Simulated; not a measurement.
# CaSi4, PBE: a self-consistent calculation at fixed positions

Program: an electronic-structure code (development build), plane waves with its own PAW datasets. The cell is a crystal's, with a point defect. It was generated, and needn't be a real material.

## Input

Lengths are in Å, energies in eV and positions fractional. Keys for the starting density, mixing and convergence are left out.

```yaml
crystal:
  lattice:
    - [5.976707, 3.278281, 0.122595]
    - [-2.058642, 3.393301, -0.0639]
    - [0.125945, -0.026944, 5.394305]
  atoms:
    - { symbol: Ca, position: [0.988213, 0.001037, 0.006989] }
    - { symbol: Si, position: [0.176867, 0.559954, 0.416345] }
    - { symbol: Si, position: [0.699571, 0.997754, 0.42724] }
    - { symbol: Si, position: [0.340174, 0.981352, 0.605464] }
    - { symbol: Si, position: [0.82435, 0.480029, 0.60429] }
kpoints:
  mp_grid: { grid: [3, 5, 4], shift: [0.0, 0.0, 0.0] }
magnetization:
  spin_polarized: false
scf:
  occupations: { method: fermi_dirac }
  lower_state_search: "off"
hamiltonian:
  pseudopotentials: { kind: paw }
  xc: pbe
basis:
  ecutwfc: 420
```

## Result

- Free energy: -4358.5210 eV per cell, -871.7042 eV per atom (its zero depends on the PAW datasets)
- Energy extrapolated to zero smearing: -4358.4760 eV per cell
- Valence electrons: 26
- k-points at the start of the run: 31
- Spin: not polarised

Electrons near each atom are the smooth valence density's integral over a sphere (radii in Å: Ca 1.40, Si 1.40). The spheres may overlap, only waves up to 11 Å⁻¹ are summed, and the values aren't ionic charges.

| Atom | Electrons |
|---|---|
| Ca 1 | 8.37 |
| Si 2 | 3.21 |
| Si 3 | 3.27 |
| Si 4 | 3.16 |
| Si 5 | 3.29 |

Long-wave Fourier components of the smooth valence density, as its integral over the cell times exp(-iG·r), in electrons:

| h k l | d, Å | Re | Im |
|---|---|---|---|
| 1 0 0 | 6.807 | 8.64 | 0.95 |
| 0 0 1 | 5.390 | -1.15 | 0.40 |
| 1 0 1 | 4.299 | 6.83 | -0.30 |
| 1 0 -1 | 4.156 | 6.85 | 0.83 |
| 0 1 0 | 3.964 | 6.88 | 0.68 |
| 1 -1 0 | 3.491 | 2.76 | 0.54 |
| 2 0 0 | 3.404 | 2.52 | 1.41 |
| 1 1 0 | 3.363 | 4.39 | 0.58 |
| 0 1 -1 | 3.241 | 5.51 | -0.21 |
| 0 1 1 | 3.147 | 5.89 | -0.71 |
| 1 -1 1 | 2.992 | 9.38 | -0.23 |
| 2 0 1 | 2.924 | 5.88 | 0.47 |
| 1 -1 -1 | 2.872 | 5.49 | 0.72 |
| 1 1 -1 | 2.865 | 4.32 | 0.65 |

This state isn't known to be the ground state.
